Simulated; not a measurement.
# Sr4Hg4As6, PBE: a self-consistent calculation at fixed positions

Program: an electronic-structure code (development build), plane waves with its own PAW datasets. The cell is a known structure type with other elements put in, at an estimated volume. It was generated, and needn't be a real material.

## Input

Lengths are in Å, energies in eV and positions fractional. Keys for the starting density, mixing and convergence are left out.

```yaml
crystal:
  lattice:
    - [0.0, 4.427653, 0.0]
    - [8.394667, -2.213827, 0.0]
    - [-1.07016, 2.213827, -9.98169]
  atoms:
    - { symbol: Sr, position: [0.26694, 0.86979, 0.33591] }
    - { symbol: Sr, position: [0.73306, 0.13021, 0.66409] }
    - { symbol: Sr, position: [0.39248, 0.73675, 0.95179] }
    - { symbol: Sr, position: [0.60752, 0.26325, 0.04821] }
    - { symbol: Hg, position: [0.03802, 0.76172, 0.68568] }
    - { symbol: Hg, position: [0.96198, 0.23828, 0.31432] }
    - { symbol: Hg, position: [0.4113, 0.4737, 0.6511] }
    - { symbol: Hg, position: [0.5887, 0.5263, 0.3489] }
    - { symbol: As, position: [0.07517, 0.02567, 0.87533] }
    - { symbol: As, position: [0.92483, 0.97433, 0.12467] }
    - { symbol: As, position: [0.15194, 0.50662, 0.20274] }
    - { symbol: As, position: [0.84806, 0.49338, 0.79726] }
    - { symbol: As, position: [0.3892, 0.23654, 0.45814] }
    - { symbol: As, position: [0.6108, 0.76346, 0.54186] }
kpoints:
  mp_grid: { grid: [4, 2, 2], shift: [0.5, 0.0, 0.5] }
magnetization:
  spin_polarized: false
scf:
  occupations: { method: gaussian, width: 0.1466 }
  lower_state_search: "off"
hamiltonian:
  pseudopotentials: { kind: paw }
  xc: pbe
basis:
  ecutwfc: 420
```

## Result

- Free energy: -98575.5050 eV per cell, -7041.1075 eV per atom (its zero depends on the PAW datasets)
- Energy extrapolated to zero smearing: -98575.5049 eV per cell
- Valence electrons: 210
- k-points at the start of the run: 8
- Spin: not polarised

Electrons near each atom are the smooth valence density's integral over a sphere (radii in Å: Sr 1.40, Hg 1.40, As 1.40). The spheres may overlap, only waves up to 11 Å⁻¹ are summed, and the values aren't ionic charges.

| Atom | Electrons |
|---|---|
| Sr 1 | 8.04 |
| Sr 2 | 8.04 |
| Sr 3 | 8.00 |
| Sr 4 | 8.00 |
| Hg 5 | 18.72 |
| Hg 6 | 18.72 |
| Hg 7 | 18.70 |
| Hg 8 | 18.70 |
| As 9 | 14.02 |
| As 10 | 14.02 |
| As 11 | 14.14 |
| As 12 | 14.14 |
| As 13 | 14.18 |
| As 14 | 14.18 |

Long-wave Fourier components of the smooth valence density, as its integral over the cell times exp(-iG·r), in electrons:

| h k l | d, Å | Re | Im |
|---|---|---|---|
| 0 0 1 | 9.982 | -28.1 | 0.00 |
| 0 1 0 | 8.347 | -21.5 | 0.00 |
| 0 1 -1 | 6.768 | 47.2 | 0.00 |
| 0 1 1 | 6.091 | -4.00 | 0.00 |
| 0 0 2 | 4.991 | -27.7 | 0.00 |
| 0 1 -2 | 4.500 | 6.89 | 0.00 |
| 1 0 0 | 4.208 | 9.49 | 0.00 |
| 1 -1 1 | 4.208 | 9.49 | 0.00 |
| 0 2 0 | 4.173 | 8.59 | 0.00 |
| 1 0 1 | 4.161 | 28.2 | 0.00 |
| 1 -1 0 | 4.161 | 28.2 | 0.00 |
| 0 1 2 | 4.096 | 43.5 | 0.00 |
| 0 2 -1 | 4.005 | 28.1 | 0.00 |
| 0 2 1 | 3.712 | 29.7 | 0.00 |

This state isn't known to be the ground state.
